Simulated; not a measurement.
# MgSe, r2SCAN: a self-consistent calculation at fixed positions

Program: an electronic-structure code (development build), plane waves with its own PAW datasets. The cell is a slab in vacuum. It was generated, and needn't be a real material.

## Input

Lengths are in Å, energies in eV and positions fractional. Keys for the starting density, mixing and convergence are left out.

```yaml
crystal:
  lattice:
    - [3.966291, 0.0, 0.0]
    - [1.987265, 3.315742, 0.0]
    - [0.0, 0.0, 18.62170017]
  atoms:
    - { symbol: Mg, position: [0.272434, 0.22158, 0.54354329] }
    - { symbol: Se, position: [0.592029, 0.583784, 0.45645671] }
kpoints:
  mp_grid: { grid: [5, 5, 1], shift: [0.5, 0.5, 0.0] }
magnetization:
  spin_polarized: false
scf:
  occupations: { method: fermi_dirac }
  lower_state_search: "off"
hamiltonian:
  pseudopotentials: { kind: paw }
  xc: r2scan
efield:
  axis: 3
  dipole_correction: true
basis:
  ecutwfc: 500
```

## Result

- Free energy: -7404.7624 eV per cell, -3702.3812 eV per atom (its zero depends on the PAW datasets)
- Energy extrapolated to zero smearing: -7404.7355 eV per cell
- Valence electrons: 26
- k-points at the start of the run: 13
- Spin: not polarised

Electrons near each atom are the smooth valence density's integral over a sphere (radii in Å: Mg 1.40, Se 1.40). The spheres may overlap, only waves up to 11 Å⁻¹ are summed, and the values aren't ionic charges.

| Atom | Electrons |
|---|---|
| Mg 1 | 8.69 |
| Se 2 | 14.83 |

Long-wave Fourier components of the smooth valence density, as its integral over the cell times exp(-iG·r), in electrons:

| h k l | d, Å | Re | Im |
|---|---|---|---|
| 0 0 1 | 18.622 | -24.7 | -1.68 |
| 0 0 2 | 9.311 | 21.2 | 3.16 |
| 0 0 3 | 6.207 | -16.1 | -4.21 |
| 0 0 4 | 4.655 | 10.2 | 4.66 |
| 0 0 5 | 3.724 | -4.34 | -4.50 |
| 1 1 0 | 3.406 | -2.06 | -10.8 |
| 1 0 0 | 3.402 | -10.9 | -0.85 |
| 1 1 1 | 3.350 | -0.68 | 6.95 |
| 1 1 -1 | 3.350 | 4.67 | 13.6 |
| 1 0 1 | 3.347 | 14.0 | 3.14 |
| 1 0 -1 | 3.347 | 6.77 | -1.47 |
| 0 1 0 | 3.316 | -8.71 | -1.33 |
| 0 1 1 | 3.264 | 11.7 | 4.26 |
| 0 1 -1 | 3.264 | 4.89 | -1.67 |

This state isn't known to be the ground state.
